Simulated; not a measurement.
# RbZn4Ir3, r2SCAN +U with spin-orbit coupling: a self-consistent calculation at fixed positions

Program: an electronic-structure code (development build), plane waves with its own PAW datasets. The cell is a known structure type with other elements put in, then strained and with its atoms displaced. It was generated, and needn't be a real material.

## Input

Lengths are in Å, energies in eV and positions fractional. Keys for the starting density, mixing and convergence are left out.

```yaml
crystal:
  lattice:
    - [3.911411, -0.17016, -0.016751]
    - [-0.17016, 4.00757, -0.079293]
    - [-0.041582, -0.196836, 10.415962]
  atoms:
    - { symbol: Rb, position: [0.006387, 0.002649, 0.498791] }
    - { symbol: Zn, position: [0.99577, 0.48048, 0.160591] }
    - { symbol: Zn, position: [0.505473, 0.007492, 0.163624] }
    - { symbol: Zn, position: [0.990468, 0.513314, 0.838598] }
    - { symbol: Zn, position: [0.502607, 0.011352, 0.840405] }
    - { symbol: Ir, position: [0.493074, 0.48525, 0.289454], spin: 1, spin_axis: [-0.00399, -0.01889, 0.99981] }
    - { symbol: Ir, position: [0.490008, 0.504458, 0.704558], spin: -1, spin_axis: [-0.00399, -0.01889, 0.99981] }
    - { symbol: Ir, position: [0.000939, 0.988078, 0.991172], spin: 1, spin_axis: [-0.00399, -0.01889, 0.99981] }
kpoints:
  mp_grid: { grid: [5, 5, 2], shift: [0.0, 0.5, 0.0] }
magnetization:
  noncollinear: true
  spin_orbit: true
scf:
  occupations: { method: fermi_dirac, width: 0.0493 }
hamiltonian:
  pseudopotentials: { kind: paw_fr }
  xc: r2scan
  hubbard:
    projectors: all-electron-ortho-atomic
    sites: [{ species: Ir, l: d, u: 3.57, j: 0.96 }]
basis:
  ecutwfc: 500
```

## Result

- Free energy: -52331.3365 eV per cell, -6541.4171 eV per atom (its zero depends on the PAW datasets)
- Energy extrapolated to zero smearing: -52331.3304 eV per cell
- Valence electrons: 108
- k-points at the start of the run: 50
- Spin: spinor wavefunctions
- Total spin moment of the cell: about (0.0, 0.0, 0.1) μB

Electrons near each atom are the smooth valence density's integral over a sphere (radii in Å: Rb 1.40, Zn 1.40, Ir 1.40). The spheres may overlap, only waves up to 11 Å⁻¹ are summed, and the values aren't ionic charges. The spin moments are the program's own, under a smooth weight round each atom that overlaps its neighbours', so an atom can show some of a neighbour's spin and they needn't add up to the total.

| Atom | Electrons | Spin moment (x, y, z), μB |
|---|---|---|
| Rb 1 | 7.46 | 0.00, 0.00, 0.00 |
| Zn 2 | 11.62 | 0.00, 0.00, 0.00 |
| Zn 3 | 11.62 | 0.00, 0.00, 0.00 |
| Zn 4 | 11.68 | 0.00, 0.00, 0.00 |
| Zn 5 | 11.61 | 0.00, 0.00, -0.01 |
| Ir 6 | 16.16 | 0.00, -0.01, -0.04 |
| Ir 7 | 16.06 | 0.00, 0.00, -0.16 |
| Ir 8 | 16.10 | 0.00, -0.01, 0.31 |

Eigenvalues of the Hubbard occupation matrices (spin and orbital together):

- Ir 6 5d: 0.80 0.84 0.85 0.86 0.86 0.88 0.94 0.95 0.95 0.95
- Ir 7 5d: 0.65 0.83 0.85 0.86 0.88 0.91 0.94 0.95 0.95 0.96
- Ir 8 5d: 0.57 0.83 0.85 0.87 0.88 0.91 0.93 0.95 0.97 0.97

Long-wave Fourier components of the smooth valence density, as its integral over the cell times exp(-iG·r), in electrons:

| h k l | d, Å | Re | Im |
|---|---|---|---|
| 0 0 1 | 10.410 | 23.9 | 0.55 |
| 0 0 2 | 5.205 | -22.2 | 0.94 |
| 0 1 0 | 3.994 | -6.96 | -1.50 |
| 1 0 0 | 3.901 | -6.95 | -0.29 |
| 0 1 -1 | 3.779 | 16.0 | -0.12 |
| 0 1 1 | 3.681 | 9.89 | 0.90 |
| 1 0 -1 | 3.666 | 12.7 | 0.22 |
| 1 0 1 | 3.640 | 12.9 | 2.05 |
| 0 0 3 | 3.470 | -13.4 | 3.30 |
| 0 1 -2 | 3.231 | 34.5 | -0.23 |
| 1 0 -2 | 3.138 | 33.2 | -1.47 |
| 0 1 2 | 3.110 | 31.5 | 4.02 |
| 1 0 2 | 3.105 | 32.4 | 1.84 |
| 1 -1 0 | 2.919 | 0.31 | -1.45 |

This state isn't known to be the ground state.
